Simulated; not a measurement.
# Se2F6Rb2Sb2, r2SCAN: a self-consistent calculation at fixed positions

Program: an electronic-structure code (development build), plane waves with its own PAW datasets. The cell is a slab in vacuum. It was generated, and needn't be a real material.

## Input

Lengths are in Å, energies in eV and positions fractional. Keys for the starting density, mixing and convergence are left out.

```yaml
crystal:
  lattice:
    - [4.309603, 0.0, 0.0]
    - [-1.757933, -7.341983, 0.0]
    - [0.0, 0.0, 23.52324742]
  atoms:
    - { symbol: Se, position: [0.598325, 0.513972, 0.52789913] }
    - { symbol: Se, position: [0.800165, 0.024063, 0.48090771] }
    - { symbol: F, position: [0.402344, 0.026925, 0.60096076] }
    - { symbol: F, position: [0.008848, 0.492602, 0.39590255] }
    - { symbol: Rb, position: [0.023098, 0.297892, 0.61394852] }
    - { symbol: Rb, position: [0.401723, 0.240217, 0.3871328] }
    - { symbol: Sb, position: [0.377882, 0.804592, 0.57123935] }
    - { symbol: Sb, position: [0.05923, 0.701648, 0.43732911] }
    - { symbol: F, position: [0.268788, 0.706689, 0.63865533] }
    - { symbol: F, position: [0.146089, 0.847555, 0.36134467] }
    - { symbol: F, position: [0.76819, 0.851408, 0.60591775] }
    - { symbol: F, position: [0.63905, 0.672215, 0.40117407] }
kpoints:
  mp_grid: { grid: [4, 3, 1], shift: [0.0, 0.0, 0.0] }
magnetization:
  spin_polarized: false
scf:
  occupations: { method: fermi_dirac, width: 0.0188 }
  lower_state_search: "off"
hamiltonian:
  pseudopotentials: { kind: paw }
  xc: r2scan
efield:
  axis: 3
  dipole_correction: true
basis:
  ecutwfc: 500
```

## Result

- Free energy: -35372.6867 eV per cell, -2947.7239 eV per atom (its zero depends on the PAW datasets)
- Energy extrapolated to zero smearing: -35372.6828 eV per cell
- Valence electrons: 122
- k-points at the start of the run: 7
- Spin: not polarised

Electrons near each atom are the smooth valence density's integral over a sphere (radii in Å: Se 1.40, F 0.96, Rb 1.40, Sb 1.40). The spheres may overlap, only waves up to 11 Å⁻¹ are summed, and the values aren't ionic charges.

| Atom | Electrons |
|---|---|
| Se 1 | 14.91 |
| Se 2 | 14.82 |
| F 3 | 6.85 |
| F 4 | 6.83 |
| Rb 5 | 7.46 |
| Rb 6 | 7.45 |
| Sb 7 | 14.24 |
| Sb 8 | 13.39 |
| F 9 | 6.86 |
| F 10 | 6.70 |
| F 11 | 6.85 |
| F 12 | 6.76 |

Long-wave Fourier components of the smooth valence density, as its integral over the cell times exp(-iG·r), in electrons:

| h k l | d, Å | Re | Im |
|---|---|---|---|
| 0 0 1 | 23.523 | -103 | 1.73 |
| 0 0 2 | 11.762 | 56.6 | -2.74 |
| 0 0 3 | 7.841 | -5.64 | 2.68 |
| 0 1 0 | 7.342 | 1.54 | 31.8 |
| 0 1 1 | 7.008 | -2.30 | -21.2 |
| 0 1 -1 | 7.008 | 0.26 | -31.8 |
| 0 1 2 | 6.228 | 1.61 | 4.49 |
| 0 1 -2 | 6.228 | -1.82 | 22.6 |
| 0 0 4 | 5.881 | -27.3 | -1.69 |
| 0 1 3 | 5.359 | -0.20 | 9.80 |
| 0 1 -3 | 5.359 | 1.85 | -8.50 |
| 0 0 5 | 4.705 | 32.9 | 0.33 |
| 0 1 4 | 4.590 | -0.68 | -14.0 |
| 0 1 -4 | 4.590 | -0.08 | -6.37 |

This state isn't known to be the ground state.
